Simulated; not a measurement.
# Tl2Se4In2, r2SCAN: a self-consistent calculation at fixed positions

Program: an electronic-structure code (development build), plane waves with its own PAW datasets. The cell is a known structure type with other elements put in, at an estimated volume. It was generated, and needn't be a real material.

## Input

Lengths are in Å, energies in eV and positions fractional. Keys for the starting density, mixing and convergence are left out.

```yaml
crystal:
  lattice:
    - [-4.055349, 4.055349, 3.437097]
    - [4.055349, -4.055349, 3.437097]
    - [4.055349, 4.055349, -3.437097]
  atoms:
    - { symbol: Tl, position: [0.25, 0.25, 0.0] }
    - { symbol: Tl, position: [0.75, 0.75, 0.0] }
    - { symbol: Se, position: [0.68, 0.18, 0.86] }
    - { symbol: Se, position: [0.18, 0.32, 0.5] }
    - { symbol: Se, position: [0.32, 0.82, 0.14] }
    - { symbol: Se, position: [0.82, 0.68, 0.5] }
    - { symbol: In, position: [0.75, 0.25, 0.5] }
    - { symbol: In, position: [0.25, 0.75, 0.5] }
kpoints:
  mp_grid: { grid: [4, 4, 3], shift: [0.0, 0.0, 0.0] }
magnetization:
  spin_polarized: false
scf:
  occupations: { method: fermi_dirac, width: 0.1071 }
  lower_state_search: "off"
hamiltonian:
  pseudopotentials: { kind: paw }
  xc: r2scan
basis:
  ecutwfc: 500
```

## Result

- Free energy: -56058.5785 eV per cell, -7007.3223 eV per atom (its zero depends on the PAW datasets)
- Energy extrapolated to zero smearing: -56058.5783 eV per cell
- Valence electrons: 116
- k-points at the start of the run: 17
- Spin: not polarised

Electrons near each atom are the smooth valence density's integral over a sphere (radii in Å: Tl 1.40, Se 1.40, In 1.40). The spheres may overlap, only waves up to 11 Å⁻¹ are summed, and the values aren't ionic charges.

| Atom | Electrons |
|---|---|
| Tl 1 | 11.15 |
| Tl 2 | 11.15 |
| Se 3 | 14.97 |
| Se 4 | 14.97 |
| Se 5 | 14.97 |
| Se 6 | 14.97 |
| In 7 | 11.36 |
| In 8 | 11.36 |

Long-wave Fourier components of the smooth valence density, as its integral over the cell times exp(-iG·r), in electrons:

| h k l | d, Å | Re | Im |
|---|---|---|---|
| 1 -1 0 | 5.735 | -10.7 | 0.00 |
| 0 0 1 | 5.735 | -10.7 | 0.00 |
| 1 -1 -1 | 4.055 | 3.81 | 0.00 |
| 1 -1 1 | 4.055 | 3.81 | 0.00 |
| 1 1 -1 | 3.437 | 15.1 | 0.00 |
| 2 -1 0 | 3.208 | 31.8 | 0.00 |
| 2 -1 -1 | 3.208 | -31.8 | 0.00 |
| 0 1 1 | 3.208 | 31.8 | 0.00 |
| 0 1 -2 | 3.208 | -31.8 | 0.00 |
| 1 0 1 | 3.208 | -31.8 | 0.00 |
| 1 0 -2 | 3.208 | 31.8 | 0.00 |
| 1 -2 0 | 3.208 | -31.8 | 0.00 |
| 1 -2 1 | 3.208 | 31.8 | 0.00 |
| 0 2 -1 | 2.948 | -6.63 | 0.00 |

This state isn't known to be the ground state.
